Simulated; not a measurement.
# Hg4Cd4Br4Se4, PBE: a self-consistent calculation at fixed positions

Program: an electronic-structure code (development build), plane waves with its own PAW datasets. The cell is a known structure type with other elements put in, at an estimated volume. It was generated, and needn't be a real material.

## Input

Lengths are in Å, energies in eV and positions fractional. Keys for the starting density, mixing and convergence are left out.

```yaml
crystal:
  lattice:
    - [9.245711, 0.0, 0.0]
    - [4.622856, -9.429741, 0.0]
    - [0.0, 0.0, -4.733917]
  atoms:
    - { symbol: Hg, position: [0.7382, 0.0, 0.5] }
    - { symbol: Hg, position: [0.2618, 0.0, 0.5] }
    - { symbol: Hg, position: [0.8529, 0.2942, 0.5] }
    - { symbol: Hg, position: [0.1471, 0.7058, 0.5] }
    - { symbol: Cd, position: [0.5736, 0.2794, 0.0] }
    - { symbol: Cd, position: [0.4264, 0.7206, 0.0] }
    - { symbol: Cd, position: [0.853, 0.7206, 0.0] }
    - { symbol: Cd, position: [0.147, 0.2794, 0.0] }
    - { symbol: Br, position: [0.7525, 0.495, 0.0] }
    - { symbol: Br, position: [0.2475, 0.505, 0.0] }
    - { symbol: Br, position: [0.5, 0.0, 0.0] }
    - { symbol: Br, position: [0.0, 0.0, 0.0] }
    - { symbol: Se, position: [0.6078, 0.2586, 0.5] }
    - { symbol: Se, position: [0.3922, 0.7414, 0.5] }
    - { symbol: Se, position: [0.8664, 0.7414, 0.5] }
    - { symbol: Se, position: [0.1336, 0.2586, 0.5] }
kpoints:
  mp_grid: { grid: [2, 2, 4], shift: [0.0, 0.5, 0.0] }
magnetization:
  spin_polarized: false
scf:
  occupations: { method: fermi_dirac }
  lower_state_search: "off"
hamiltonian:
  pseudopotentials: { kind: paw }
  xc: pbe
basis:
  ecutwfc: 420
```

## Result

- Free energy: -121279.8848 eV per cell, -7579.9928 eV per atom (its zero depends on the PAW datasets)
- Energy extrapolated to zero smearing: -121279.7797 eV per cell
- Valence electrons: 252
- k-points at the start of the run: 6
- Spin: not polarised

Electrons near each atom are the smooth valence density's integral over a sphere (radii in Å: Hg 1.40, Cd 1.40, Br 1.40, Se 1.40). The spheres may overlap, only waves up to 11 Å⁻¹ are summed, and the values aren't ionic charges.

| Atom | Electrons |
|---|---|
| Hg 1 | 18.67 |
| Hg 2 | 18.67 |
| Hg 3 | 18.71 |
| Hg 4 | 18.71 |
| Cd 5 | 18.90 |
| Cd 6 | 18.90 |
| Cd 7 | 18.90 |
| Cd 8 | 18.90 |
| Br 9 | 6.07 |
| Br 10 | 6.07 |
| Br 11 | 6.03 |
| Br 12 | 6.03 |
| Se 13 | 15.41 |
| Se 14 | 15.41 |
| Se 15 | 15.41 |
| Se 16 | 15.41 |

Long-wave Fourier components of the smooth valence density, as its integral over the cell times exp(-iG·r), in electrons:

| h k l | d, Å | Re | Im |
|---|---|---|---|
| 0 1 0 | 9.430 | 10.3 | 0.00 |
| 1 0 0 | 8.302 | 5.59 | 0.00 |
| 1 1 0 | 8.302 | 5.59 | 0.00 |
| 1 2 0 | 5.199 | -17.2 | 0.00 |
| 1 -1 0 | 5.199 | -17.2 | 0.00 |
| 0 0 1 | 4.734 | -32.2 | 0.00 |
| 0 2 0 | 4.715 | -90.9 | 0.00 |
| 2 1 0 | 4.623 | -92.0 | 0.00 |
| 0 1 1 | 4.231 | -31.3 | 0.00 |
| 0 1 -1 | 4.231 | -31.3 | 0.00 |
| 2 0 0 | 4.151 | -25.5 | 0.00 |
| 2 2 0 | 4.151 | -25.5 | 0.00 |
| 1 0 1 | 4.112 | -22.3 | 0.00 |
| 1 0 -1 | 4.112 | -22.3 | 0.00 |

This state isn't known to be the ground state.
